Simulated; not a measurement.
# YZn, a composed functional: a self-consistent calculation at fixed positions

Program: an electronic-structure code (development build), plane waves with its own PAW datasets. The cell is strained, with displaced atoms. It was generated, and needn't be a real material.

## Input

Lengths are in Å, energies in eV and positions fractional. Keys for the starting density, mixing and convergence are left out.

```yaml
crystal:
  lattice:
    - [3.623196, -0.029971, -0.048905]
    - [-0.029971, 3.599824, -0.024609]
    - [-0.048905, -0.024609, 3.598533]
  atoms:
    - { symbol: "Y", position: [0.036281, 0.991166, 0.042024] }
    - { symbol: Zn, position: [0.476237, 0.512452, 0.471103] }
kpoints:
  mp_grid: { grid: [5, 5, 5], shift: [0.0, 0.5, 0.0] }
magnetization:
  spin_polarized: false
scf:
  occupations: { method: fermi_dirac }
  lower_state_search: "off"
hamiltonian:
  pseudopotentials: { kind: paw }
  xc: { exchange: r2scan, correlation: pbesol }
basis:
  ecutwfc: 500
```

## Result

- Free energy: -7197.6463 eV per cell, -3598.8231 eV per atom (its zero depends on the PAW datasets)
- Energy extrapolated to zero smearing: -7197.6180 eV per cell
- Valence electrons: 23
- k-points at the start of the run: 63
- Spin: not polarised

Electrons near each atom are the smooth valence density's integral over a sphere (radii in Å: Y 1.40, Zn 1.40). The spheres may overlap, only waves up to 11 Å⁻¹ are summed, and the values aren't ionic charges.

| Atom | Electrons |
|---|---|
| Y 1 | 8.81 |
| Zn 2 | 11.26 |

Long-wave Fourier components of the smooth valence density, as its integral over the cell times exp(-iG·r), in electrons:

| h k l | d, Å | Re | Im |
|---|---|---|---|
| 1 0 0 | 3.622 | -3.11 | -2.85 |
| 0 1 0 | 3.599 | -3.03 | 1.09 |
| 0 0 1 | 3.597 | -3.13 | -3.36 |
| 1 0 -1 | 2.588 | 12.0 | -0.10 |
| 1 -1 0 | 2.575 | 11.6 | 0.56 |
| 0 1 -1 | 2.562 | 11.4 | -0.66 |
| 1 1 0 | 2.532 | 11.7 | -0.16 |
| 0 1 1 | 2.527 | 11.6 | -0.06 |
| 1 0 1 | 2.518 | 10.8 | 0.53 |
| 1 -1 -1 | 2.103 | -3.32 | -0.36 |
| 1 1 -1 | 2.099 | -3.30 | 1.02 |
| 1 -1 1 | 2.084 | -3.22 | -4.26 |
| 1 1 1 | 2.043 | -3.41 | -2.90 |
| 2 0 0 | 1.811 | 7.66 | 0.72 |

This state isn't known to be the ground state.
